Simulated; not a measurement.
# C2O2N4H8, r2SCAN: a self-consistent calculation at fixed positions

Program: an electronic-structure code (development build), plane waves with its own PAW datasets. The cell matches entry 1008785 of the Crystallography Open Database, at 0.976 times its volume per atom.

## Input

Lengths are in Å, energies in eV and positions fractional. Keys for the starting density, mixing and convergence are left out.

```yaml
crystal:
  lattice:
    - [5.6000699, 0.0, 0.0]
    - [0.0, 5.6000699, 0.0]
    - [0.0, 0.0, 4.66655958]
  atoms:
    - { symbol: C, position: [0.0, 0.5, 0.3328] }
    - { symbol: C, position: [0.5, 0.0, 0.6672] }
    - { symbol: O, position: [0.0, 0.5, 0.5976] }
    - { symbol: O, position: [0.5, 0.0, 0.4024] }
    - { symbol: "N", position: [0.1418, 0.6418, 0.183] }
    - { symbol: "N", position: [0.6418, 0.8582, 0.817] }
    - { symbol: "N", position: [0.8582, 0.3582, 0.183] }
    - { symbol: "N", position: [0.3582, 0.1418, 0.817] }
    - { symbol: H, position: [0.2527, 0.7527, 0.2839] }
    - { symbol: H, position: [0.7527, 0.7473, 0.7161] }
    - { symbol: H, position: [0.7473, 0.2473, 0.2839] }
    - { symbol: H, position: [0.2473, 0.2527, 0.7161] }
    - { symbol: H, position: [0.1389, 0.6389, 0.9694] }
    - { symbol: H, position: [0.6389, 0.8611, 0.0306] }
    - { symbol: H, position: [0.8611, 0.3611, 0.9694] }
    - { symbol: H, position: [0.3611, 0.1389, 0.0306] }
kpoints:
  mp_grid: { grid: [3, 3, 4], shift: [0.5, 0.5, 0.5] }
magnetization:
  spin_polarized: false
scf:
  occupations: { method: fermi_dirac }
  lower_state_search: "off"
hamiltonian:
  pseudopotentials: { kind: paw }
  xc: r2scan
basis:
  ecutwfc: 500
```

## Result

- Free energy: -3310.7178 eV per cell, -206.9199 eV per atom (its zero depends on the PAW datasets)
- Energy extrapolated to zero smearing: -3310.7178 eV per cell
- Valence electrons: 48
- k-points at the start of the run: 6
- Spin: not polarised

Electrons near each atom are the smooth valence density's integral over a sphere (radii in Å: C 1.06, O 0.95, N 1.02, H 0.66). The spheres may overlap, only waves up to 11 Å⁻¹ are summed, and the values aren't ionic charges.

| Atom | Electrons |
|---|---|
| C 1 | 5.83 |
| C 2 | 5.83 |
| O 3 | 6.04 |
| O 4 | 6.04 |
| N 5 | 5.73 |
| N 6 | 5.73 |
| N 7 | 5.73 |
| N 8 | 5.73 |
| H 9 | 0.98 |
| H 10 | 0.98 |
| H 11 | 0.98 |
| H 12 | 0.98 |
| H 13 | 0.98 |
| H 14 | 0.98 |
| H 15 | 0.98 |
| H 16 | 0.98 |

Long-wave Fourier components of the smooth valence density, as its integral over the cell times exp(-iG·r), in electrons:

| h k l | d, Å | Re | Im |
|---|---|---|---|
| 0 0 1 | 4.667 | -2.33 | 0.00 |
| 1 1 0 | 3.960 | -23.0 | 0.00 |
| 1 -1 0 | 3.960 | -23.0 | 0.00 |
| 0 1 1 | 3.585 | 0.00 | 7.15 |
| 0 1 -1 | 3.585 | 0.00 | -7.15 |
| 1 0 1 | 3.585 | 0.00 | -7.15 |
| 1 0 -1 | 3.585 | 0.00 | 7.15 |
| 1 1 1 | 3.019 | 6.38 | -9.66 |
| 1 1 -1 | 3.019 | 6.38 | 9.66 |
| 1 -1 1 | 3.019 | 6.38 | 9.66 |
| 1 -1 -1 | 3.019 | 6.38 | -9.66 |
| 0 2 0 | 2.800 | 7.30 | 0.00 |
| 2 0 0 | 2.800 | 7.30 | 0.00 |
| 1 2 0 | 2.504 | -10.4 | 0.00 |

This state isn't known to be the ground state.
